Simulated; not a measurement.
# DyK3, a composed functional: a self-consistent calculation at fixed positions

Program: an electronic-structure code (development build), plane waves with its own PAW datasets. The cell is a known structure type with other elements put in, at an estimated volume. It was generated, and needn't be a real material.

## Input

Lengths are in Å, energies in eV and positions fractional. Keys for the starting density, mixing and convergence are left out.

```yaml
crystal:
  lattice:
    - [5.141325, 0.0, 0.0]
    - [0.0, 5.141325, 0.0]
    - [0.0, 0.0, 5.141325]
  atoms:
    - { symbol: Dy, position: [0.0, 0.0, 0.0] }
    - { symbol: K, position: [0.0, 0.5, 0.5] }
    - { symbol: K, position: [0.5, 0.0, 0.5] }
    - { symbol: K, position: [0.5, 0.5, 0.0] }
kpoints:
  mp_grid: { grid: [2, 2, 2], shift: [0, 0, 0] }
magnetization:
  spin_polarized: false
scf:
  occupations: { method: fermi_dirac }
hamiltonian:
  pseudopotentials: { kind: paw }
  xc: { preset: r2scan0, exx: 0.117 }
basis:
  ecutwfc: 500
```

## Result

The hybrid ran on the mesh above. Its free energy and density were then corrected to a 4×4×4 mesh, by adding the change that an r2SCAN run showed between the two meshes.

- Free energy: -15234.1295 eV per cell, -3808.5324 eV per atom (its zero depends on the PAW datasets)
- Valence electrons: 47
- Spin: not polarised

Electrons near each atom are the smooth valence density's integral over a sphere (radii in Å: Dy 1.40, K 1.40). The spheres may overlap, only waves up to 11 Å⁻¹ are summed, and the values aren't ionic charges.

| Atom | Electrons |
|---|---|
| Dy 1 | 17.90 |
| K 2 | 7.93 |
| K 3 | 7.93 |
| K 4 | 7.92 |

Long-wave Fourier components of the smooth valence density, as its integral over the cell times exp(-iG·r), in electrons:

| h k l | d, Å | Re | Im |
|---|---|---|---|
| 0 0 1 | 5.141 | 9.58 | 0.00 |
| 0 1 0 | 5.141 | 9.62 | 0.00 |
| 1 0 0 | 5.141 | 9.62 | 0.00 |
| 0 1 1 | 3.635 | 8.37 | 0.00 |
| 0 1 -1 | 3.635 | 8.37 | 0.00 |
| 1 0 1 | 3.635 | 8.37 | 0.00 |
| 1 0 -1 | 3.635 | 8.37 | 0.00 |
| 1 1 0 | 3.635 | 8.36 | 0.00 |
| 1 -1 0 | 3.635 | 8.36 | 0.00 |
| 1 1 1 | 2.968 | 27.4 | 0.00 |
| 1 1 -1 | 2.968 | 27.4 | 0.00 |
| 1 -1 1 | 2.968 | 27.4 | 0.00 |
| 1 -1 -1 | 2.968 | 27.4 | 0.00 |
| 0 0 2 | 2.571 | 24.4 | 0.00 |

A later search on this cell and these settings reached a lower state, so the state above isn't the ground state.
